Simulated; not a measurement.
# Mn2Ti2O5, r2SCAN: a self-consistent calculation at fixed positions

Program: an electronic-structure code (development build), plane waves with its own PAW datasets. The cell is a crystal's, with a point defect. It was generated, and needn't be a real material.

## Input

Lengths are in Å, energies in eV and positions fractional. Keys for the starting density, mixing and convergence are left out.

```yaml
crystal:
  lattice:
    - [2.633556, 4.406397, -0.08504]
    - [-2.53437, 4.349132, -0.028707]
    - [-0.085251, -2.979351, 4.680224]
  atoms:
    - { symbol: Mn, position: [0.377452, 0.353725, 0.074225] }
    - { symbol: Mn, position: [0.625422, 0.636993, 0.904031] }
    - { symbol: Ti, position: [0.176552, 0.149238, 0.439967] }
    - { symbol: Ti, position: [0.846561, 0.860348, 0.553371] }
    - { symbol: O, position: [0.565773, 0.969401, 0.748024] }
    - { symbol: O, position: [0.227145, 0.558836, 0.735554] }
    - { symbol: O, position: [0.442842, 0.021348, 0.255651] }
    - { symbol: O, position: [0.798617, 0.434408, 0.272443] }
    - { symbol: O, position: [0.025486, 0.796305, 0.266759] }
kpoints:
  mp_grid: { grid: [4, 4, 4], shift: [0.0, 0.0, 0.5] }
magnetization:
  spin_polarized: false
scf:
  occupations: { method: fermi_dirac }
  lower_state_search: "off"
hamiltonian:
  pseudopotentials: { kind: paw }
  xc: r2scan
basis:
  ecutwfc: 500
```

## Result

- Free energy: -15662.4589 eV per cell, -1740.2732 eV per atom (its zero depends on the PAW datasets)
- Energy extrapolated to zero smearing: -15662.3002 eV per cell
- Valence electrons: 84
- k-points at the start of the run: 32
- Spin: not polarised

Electrons near each atom are the smooth valence density's integral over a sphere (radii in Å: Mn 1.40, Ti 1.40, O 0.95). The spheres may overlap, only waves up to 11 Å⁻¹ are summed, and the values aren't ionic charges.

| Atom | Electrons |
|---|---|
| Mn 1 | 14.30 |
| Mn 2 | 14.41 |
| Ti 3 | 12.14 |
| Ti 4 | 11.55 |
| O 5 | 5.76 |
| O 6 | 5.79 |
| O 7 | 5.81 |
| O 8 | 5.77 |
| O 9 | 5.73 |

Long-wave Fourier components of the smooth valence density, as its integral over the cell times exp(-iG·r), in electrons:

| h k l | d, Å | Re | Im |
|---|---|---|---|
| 0 0 1 | 4.640 | 2.09 | -4.13 |
| 1 0 0 | 4.236 | -10.4 | -1.23 |
| 0 1 0 | 4.208 | -2.25 | 4.23 |
| 1 1 -1 | 4.205 | 4.96 | 0.72 |
| 1 0 -1 | 3.831 | -14.6 | 6.28 |
| 0 1 -1 | 3.714 | -7.13 | 1.59 |
| 1 1 0 | 3.662 | -14.1 | 4.85 |
| 1 1 -2 | 2.759 | -25.9 | 0.04 |
| 0 1 1 | 2.739 | -29.5 | -3.44 |
| 1 0 1 | 2.709 | -25.2 | -5.33 |
| 1 -1 0 | 2.583 | 20.1 | -4.35 |
| 2 1 -1 | 2.564 | 21.8 | -1.40 |
| 1 2 -1 | 2.517 | 22.8 | -5.17 |
| 1 0 -2 | 2.401 | 5.85 | -0.78 |

This state isn't known to be the ground state.
